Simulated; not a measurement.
# Cu4Sn2S6Ni, r2SCAN +U: a self-consistent calculation at fixed positions

Program: an electronic-structure code (development build), plane waves with its own PAW datasets. The cell is a crystal's, with a point defect. It was generated, and needn't be a real material.

## Input

Lengths are in Å, energies in eV and positions fractional. Keys for the starting density, mixing and convergence are left out.

```yaml
crystal:
  lattice:
    - [3.47073, 5.731435, 0.02657]
    - [3.417667, -5.700789, -0.030508]
    - [2.305434, -0.020839, -6.5796]
  atoms:
    - { symbol: Cu, position: [0.113316, 0.93822, 0.957898] }
    - { symbol: Cu, position: [0.951828, 0.115049, 0.43946] }
    - { symbol: Cu, position: [0.763364, 0.263963, 0.936966] }
    - { symbol: Cu, position: [0.268428, 0.775715, 0.500342] }
    - { symbol: Sn, position: [0.413474, 0.588447, 0.947479] }
    - { symbol: Sn, position: [0.641957, 0.453272, 0.422806] }
    - { symbol: S, position: [0.814867, 0.02377, 0.858467] }
    - { symbol: S, position: [0.00267, 0.832179, 0.368707] }
    - { symbol: S, position: [0.669479, 0.132117, 0.298085] }
    - { symbol: S, position: [0.12213, 0.668403, 0.80835] }
    - { symbol: S, position: [0.480883, 0.307537, 0.858074] }
    - { symbol: S, position: [0.273163, 0.470105, 0.352396] }
    - { symbol: Ni, position: [0.297589, 0.225208, 0.179139] }
kpoints:
  mp_grid: { grid: [3, 3, 3], shift: [0.5, 0.0, 0.0] }
magnetization:
  spin_polarized: false
scf:
  occupations: { method: fermi_dirac, width: 0.0595 }
  lower_state_search: "off"
hamiltonian:
  pseudopotentials: { kind: paw }
  xc: r2scan
  hubbard:
    projectors: all-electron-ortho-atomic
    sites: [{ species: Cu, l: d, u_eff: 1.37 }]
basis:
  ecutwfc: 500
```

## Result

- Free energy: -49883.1341 eV per cell, -3837.1642 eV per atom (its zero depends on the PAW datasets)
- Energy extrapolated to zero smearing: -49883.1257 eV per cell
- Valence electrons: 158
- k-points at the start of the run: 14
- Spin: not polarised

Electrons near each atom are the smooth valence density's integral over a sphere (radii in Å: Cu 1.40, Sn 1.40, S 1.32, Ni 1.38). The spheres may overlap, only waves up to 11 Å⁻¹ are summed, and the values aren't ionic charges.

| Atom | Electrons |
|---|---|
| Cu 1 | 18.50 |
| Cu 2 | 18.83 |
| Cu 3 | 19.20 |
| Cu 4 | 18.85 |
| Sn 5 | 12.36 |
| Sn 6 | 12.14 |
| S 7 | 5.57 |
| S 8 | 5.52 |
| S 9 | 5.34 |
| S 10 | 5.56 |
| S 11 | 5.65 |
| S 12 | 5.46 |
| Ni 13 | 18.08 |

Eigenvalues of the Hubbard occupation matrices (for one spin):

- Cu 1 3d: 0.96 0.98 0.99 0.99 0.99
- Cu 2 3d: 0.95 0.97 0.98 0.99 0.99
- Cu 3 3d: 0.95 0.96 0.98 0.98 0.99
- Cu 4 3d: 0.96 0.97 0.98 0.99 0.99

Long-wave Fourier components of the smooth valence density, as its integral over the cell times exp(-iG·r), in electrons:

| h k l | d, Å | Re | Im |
|---|---|---|---|
| 0 0 1 | 6.578 | 7.54 | -11.9 |
| 1 -1 0 | 5.716 | 4.53 | -8.63 |
| 1 0 0 | 5.679 | 9.75 | -19.0 |
| 0 1 0 | 5.622 | 13.9 | -19.9 |
| 1 0 1 | 5.072 | -16.2 | 2.77 |
| 0 1 1 | 5.064 | -16.0 | -19.5 |
| 1 -1 -1 | 4.335 | 9.40 | 7.92 |
| 1 -1 1 | 4.294 | 4.81 | -33.3 |
| 1 0 -1 | 3.797 | 3.46 | -1.66 |
| 0 1 -1 | 3.766 | 18.0 | -13.9 |
| 1 1 1 | 3.394 | -3.85 | 25.5 |
| 2 -1 0 | 3.304 | -6.92 | -12.7 |
| 0 0 2 | 3.289 | 45.6 | 45.7 |
| 0 1 2 | 3.287 | 13.4 | 15.2 |

This state isn't known to be the ground state.
